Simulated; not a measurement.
# S2Re4, PBE with spin-orbit coupling: a self-consistent calculation at fixed positions

Program: an electronic-structure code (development build), plane waves with its own PAW datasets. The cell is a known structure type with other elements put in, at an estimated volume. It was generated, and needn't be a real material.

## Input

Lengths are in Å, energies in eV and positions fractional. Keys for the starting density, mixing and convergence are left out.

```yaml
crystal:
  lattice:
    - [5.199761, 0.0, 0.0]
    - [-2.5998805, 4.50312792, 0.0]
    - [0.0, 0.0, 6.7925571]
  atoms:
    - { symbol: S, position: [0.3333, 0.6667, 0.25] }
    - { symbol: S, position: [0.6666, 0.3333, 0.75] }
    - { symbol: Re, position: [0.0, 0.0, 0.0], spin: 2, spin_axis: [0.71239, 0.69537, 0.09469] }
    - { symbol: Re, position: [0.0, 0.0, 0.5], spin: 2, spin_axis: [0.71239, 0.69537, 0.09469] }
    - { symbol: Re, position: [0.6667, 0.3333, 0.25], spin: 2, spin_axis: [0.71239, 0.69537, 0.09469] }
    - { symbol: Re, position: [0.3334, 0.6667, 0.75], spin: 2, spin_axis: [0.71239, 0.69537, 0.09469] }
kpoints:
  mp_grid: { grid: [4, 4, 3], shift: [0.0, 0.0, 0.0] }
magnetization:
  noncollinear: true
  spin_orbit: true
scf:
  occupations: { method: fermi_dirac, width: 0.0758 }
hamiltonian:
  pseudopotentials: { kind: paw_fr }
  xc: pbe
basis:
  ecutwfc: 420
```

## Result

- Free energy: -45365.6152 eV per cell, -7560.9359 eV per atom (its zero depends on the PAW datasets)
- Energy extrapolated to zero smearing: -45365.5591 eV per cell
- Valence electrons: 72
- k-points at the start of the run: 48
- Spin: spinor wavefunctions
- Total spin moment of the cell: about (0.0, 0.0, 0.4) μB

Electrons near each atom are the smooth valence density's integral over a sphere (radii in Å: S 1.32, Re 1.40). The spheres may overlap, only waves up to 11 Å⁻¹ are summed, and the values aren't ionic charges. The spin moments are the program's own, under a smooth weight round each atom that overlaps its neighbours', so an atom can show some of a neighbour's spin and they needn't add up to the total.

| Atom | Electrons | Spin moment (x, y, z), μB |
|---|---|---|
| S 1 | 4.94 | 0.00, 0.00, 0.04 |
| S 2 | 4.94 | 0.00, 0.00, 0.04 |
| Re 3 | 12.87 | 0.43, 0.24, 2.14 |
| Re 4 | 12.87 | -0.43, -0.24, 2.14 |
| Re 5 | 12.86 | 0.00, 0.00, -2.04 |
| Re 6 | 12.86 | 0.00, 0.00, -2.04 |

Long-wave Fourier components of the smooth valence density, as its integral over the cell times exp(-iG·r), in electrons:

| h k l | d, Å | Re | Im |
|---|---|---|---|
| 0 1 0 | 4.503 | 7.05 | 0.00 |
| 1 0 0 | 4.503 | 7.05 | 0.00 |
| 1 -1 0 | 4.503 | 7.05 | 0.00 |
| 0 1 1 | 3.753 | -11.1 | 0.00 |
| 0 1 -1 | 3.753 | 11.1 | 0.00 |
| 1 0 1 | 3.753 | 11.1 | -0.01 |
| 1 0 -1 | 3.753 | -11.1 | 0.01 |
| 1 -1 1 | 3.753 | -11.1 | 0.01 |
| 1 -1 -1 | 3.753 | 11.1 | -0.01 |
| 0 0 2 | 3.396 | -6.27 | 0.00 |
| 0 1 2 | 2.712 | 23.7 | 0.00 |
| 0 1 -2 | 2.712 | 23.7 | 0.00 |
| 1 0 2 | 2.712 | 23.7 | 0.00 |
| 1 0 -2 | 2.712 | 23.7 | 0.00 |

This state isn't known to be the ground state.
